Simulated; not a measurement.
# TiO2Ni, PBE: a self-consistent calculation at fixed positions

Program: an electronic-structure code (development build), plane waves with its own PAW datasets. The cell is a known structure type with other elements put in, at an estimated volume. It was generated, and needn't be a real material.

## Input

Lengths are in Å, energies in eV and positions fractional. Keys for the starting density, mixing and convergence are left out.

```yaml
crystal:
  lattice:
    - [2.97551188, 0.0, 0.0]
    - [-1.48775544, 2.57686898, 0.0]
    - [0.0, -1.71790898, 5.70404879]
  atoms:
    - { symbol: Ti, position: [0.0, 0.0, 0.0] }
    - { symbol: O, position: [0.10792, 0.21584, 0.32376] }
    - { symbol: O, position: [0.89208, 0.78416, 0.67624] }
    - { symbol: Ni, position: [0.5, 0.0, 0.5] }
kpoints:
  mp_grid: { grid: [7, 7, 3], shift: [0.0, 0.0, 0.0] }
magnetization:
  spin_polarized: false
scf:
  occupations: { method: fermi_dirac }
  lower_state_search: "off"
hamiltonian:
  pseudopotentials: { kind: paw }
  xc: pbe
basis:
  ecutwfc: 420
```

## Result

- Free energy: -9473.5705 eV per cell, -2368.3926 eV per atom (its zero depends on the PAW datasets)
- Energy extrapolated to zero smearing: -9473.4900 eV per cell
- Valence electrons: 42
- k-points at the start of the run: 44
- Spin: not polarised

Electrons near each atom are the smooth valence density's integral over a sphere (radii in Å: Ti 1.40, O 0.95, Ni 1.38). The spheres may overlap, only waves up to 11 Å⁻¹ are summed, and the values aren't ionic charges.

| Atom | Electrons |
|---|---|
| Ti 1 | 11.57 |
| O 2 | 5.73 |
| O 3 | 5.73 |
| Ni 4 | 18.18 |

Long-wave Fourier components of the smooth valence density, as its integral over the cell times exp(-iG·r), in electrons:

| h k l | d, Å | Re | Im |
|---|---|---|---|
| 0 0 1 | 5.704 | -11.2 | 0.00 |
| 0 0 2 | 2.852 | 15.0 | 0.00 |
| 0 1 -1 | 2.548 | 0.04 | 0.00 |
| 1 -1 0 | 2.548 | 0.04 | 0.00 |
| 1 0 0 | 2.548 | 0.04 | 0.00 |
| 0 1 0 | 2.467 | 19.9 | 0.00 |
| 1 -1 1 | 2.467 | 19.9 | 0.00 |
| 1 0 -1 | 2.467 | 19.9 | 0.00 |
| 1 -1 -1 | 2.207 | 10.6 | 0.00 |
| 0 1 -2 | 2.207 | 10.6 | 0.00 |
| 1 0 1 | 2.207 | 10.6 | 0.00 |
| 1 -1 2 | 2.059 | -11.8 | 0.00 |
| 0 1 1 | 2.059 | -11.8 | 0.00 |
| 1 0 -2 | 2.059 | -11.8 | 0.00 |

This state isn't known to be the ground state.
